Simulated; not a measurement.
# Co2F4, r2SCAN: a self-consistent calculation at fixed positions

Program: an electronic-structure code (development build), plane waves with its own PAW datasets. The cell is a known structure type with other elements put in, at an estimated volume. It was generated, and needn't be a real material.

## Input

Lengths are in Å, energies in eV and positions fractional. Keys for the starting density, mixing and convergence are left out.

```yaml
crystal:
  lattice:
    - [4.86591921, 0.0, 0.0]
    - [0.0, 4.86591921, 0.0]
    - [0.0, 0.0, 3.19862015]
  atoms:
    - { symbol: Co, position: [0.0, 0.0, 0.0], spin: 3.0 }
    - { symbol: Co, position: [0.5, 0.5, 0.5], spin: -3.0 }
    - { symbol: F, position: [0.304, 0.304, 0.0] }
    - { symbol: F, position: [0.696, 0.696, 0.0] }
    - { symbol: F, position: [0.804, 0.196, 0.5] }
    - { symbol: F, position: [0.196, 0.804, 0.5] }
kpoints:
  mp_grid: { grid: [4, 4, 6], shift: [0.5, 0.5, 0.0] }
magnetization:
  spin_polarized: true
scf:
  occupations: { method: fermi_dirac, width: 0.0716 }
hamiltonian:
  pseudopotentials: { kind: paw }
  xc: r2scan
basis:
  ecutwfc: 500
```

## Result

- Free energy: -13503.8129 eV per cell, -2250.6355 eV per atom (its zero depends on the PAW datasets)
- Energy extrapolated to zero smearing: -13503.8129 eV per cell
- Valence electrons: 62
- k-points at the start of the run: 24
- Spin: collinear
- Total spin moment of the cell: about 0.0 μB

Electrons near each atom are the smooth valence density's integral over a sphere (radii in Å: Co 1.39, F 0.96). The spheres may overlap, only waves up to 11 Å⁻¹ are summed, and the values aren't ionic charges. The spin moments are the program's own, from other spheres that don't overlap.

| Atom | Electrons | Spin moment, μB |
|---|---|---|
| Co 1 | 16.13 | 2.64 |
| Co 2 | 16.13 | -2.64 |
| F 3 | 6.75 | -0.03 |
| F 4 | 6.75 | -0.03 |
| F 5 | 6.75 | 0.03 |
| F 6 | 6.75 | 0.03 |

Long-wave Fourier components of the smooth valence density, as its integral over the cell times exp(-iG·r), in electrons:

| h k l | d, Å | Re | Im |
|---|---|---|---|
| 1 1 0 | 3.441 | 28.8 | 0.00 |
| 1 -1 0 | 3.441 | 28.8 | 0.00 |
| 0 1 1 | 2.673 | 16.5 | 0.00 |
| 0 1 -1 | 2.673 | 16.5 | 0.00 |
| 1 0 1 | 2.673 | 16.5 | 0.00 |
| 1 0 -1 | 2.673 | 16.5 | 0.00 |
| 0 2 0 | 2.433 | 7.28 | 0.00 |
| 2 0 0 | 2.433 | 7.28 | 0.00 |
| 1 1 1 | 2.343 | -16.5 | 0.00 |
| 1 1 -1 | 2.343 | -16.5 | 0.00 |
| 1 -1 1 | 2.343 | 16.5 | 0.00 |
| 1 -1 -1 | 2.343 | 16.5 | 0.00 |
| 1 2 0 | 2.176 | 10.3 | 0.00 |
| 1 -2 0 | 2.176 | -10.3 | 0.00 |

This state isn't known to be the ground state.
